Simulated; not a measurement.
# F6RbAgCs2, r2SCAN: a self-consistent calculation at fixed positions

Program: an electronic-structure code (development build), plane waves with its own PAW datasets. The cell is a known structure type with other elements put in, at an estimated volume. It was generated, and needn't be a real material.

## Input

Lengths are in Å, energies in eV and positions fractional. Keys for the starting density, mixing and convergence are left out.

```yaml
crystal:
  lattice:
    - [0.0, 4.674514, 4.674514]
    - [4.674514, 0.0, 4.674514]
    - [4.674514, 4.674514, 0.0]
  atoms:
    - { symbol: F, position: [0.77, 0.23, 0.23] }
    - { symbol: F, position: [0.23, 0.77, 0.23] }
    - { symbol: F, position: [0.23, 0.77, 0.77] }
    - { symbol: F, position: [0.77, 0.23, 0.77] }
    - { symbol: F, position: [0.23, 0.23, 0.77] }
    - { symbol: F, position: [0.77, 0.77, 0.23] }
    - { symbol: Rb, position: [0.5, 0.5, 0.5] }
    - { symbol: Ag, position: [0.0, 0.0, 0.0] }
    - { symbol: Cs, position: [0.25, 0.25, 0.25] }
    - { symbol: Cs, position: [0.75, 0.75, 0.75] }
kpoints:
  mp_grid: { grid: [4, 4, 4], shift: [0.0, 0.0, 0.0] }
magnetization:
  spin_polarized: false
scf:
  occupations: { method: fermi_dirac, width: 0.0285 }
  lower_state_search: "off"
hamiltonian:
  pseudopotentials: { kind: paw }
  xc: r2scan
basis:
  ecutwfc: 500
```

## Result

- Free energy: -27117.5008 eV per cell, -2711.7501 eV per atom (its zero depends on the PAW datasets)
- Energy extrapolated to zero smearing: -27117.4765 eV per cell
- Valence electrons: 88
- k-points at the start of the run: 8
- Spin: not polarised

Electrons near each atom are the smooth valence density's integral over a sphere (radii in Å: F 0.96, Rb 1.40, Ag 1.40, Cs 1.40). The spheres may overlap, only waves up to 11 Å⁻¹ are summed, and the values aren't ionic charges.

| Atom | Electrons |
|---|---|
| F 1 | 6.66 |
| F 2 | 6.66 |
| F 3 | 6.66 |
| F 4 | 6.66 |
| F 5 | 6.66 |
| F 6 | 6.66 |
| Rb 7 | 7.57 |
| Ag 8 | 17.90 |
| Cs 9 | 6.67 |
| Cs 10 | 6.67 |

Long-wave Fourier components of the smooth valence density, as its integral over the cell times exp(-iG·r), in electrons:

| h k l | d, Å | Re | Im |
|---|---|---|---|
| 0 0 1 | 5.398 | 14.4 | 0.00 |
| 0 1 0 | 5.398 | 14.4 | 0.00 |
| 1 0 0 | 5.398 | 14.4 | 0.00 |
| 1 1 1 | 5.398 | 14.4 | 0.00 |
| 0 1 1 | 4.675 | 24.2 | 0.00 |
| 1 0 1 | 4.675 | 24.2 | 0.00 |
| 1 1 0 | 4.675 | 24.2 | 0.00 |
| 1 2 1 | 3.305 | 14.2 | 0.00 |
| 2 1 1 | 3.305 | 14.2 | 0.00 |
| 0 1 -1 | 3.305 | 14.2 | 0.00 |
| 1 0 -1 | 3.305 | 14.2 | 0.00 |
| 1 1 2 | 3.305 | 14.2 | 0.00 |
| 1 -1 0 | 3.305 | 14.2 | 0.00 |
| 0 1 2 | 2.819 | 6.77 | 0.00 |

This state isn't known to be the ground state.
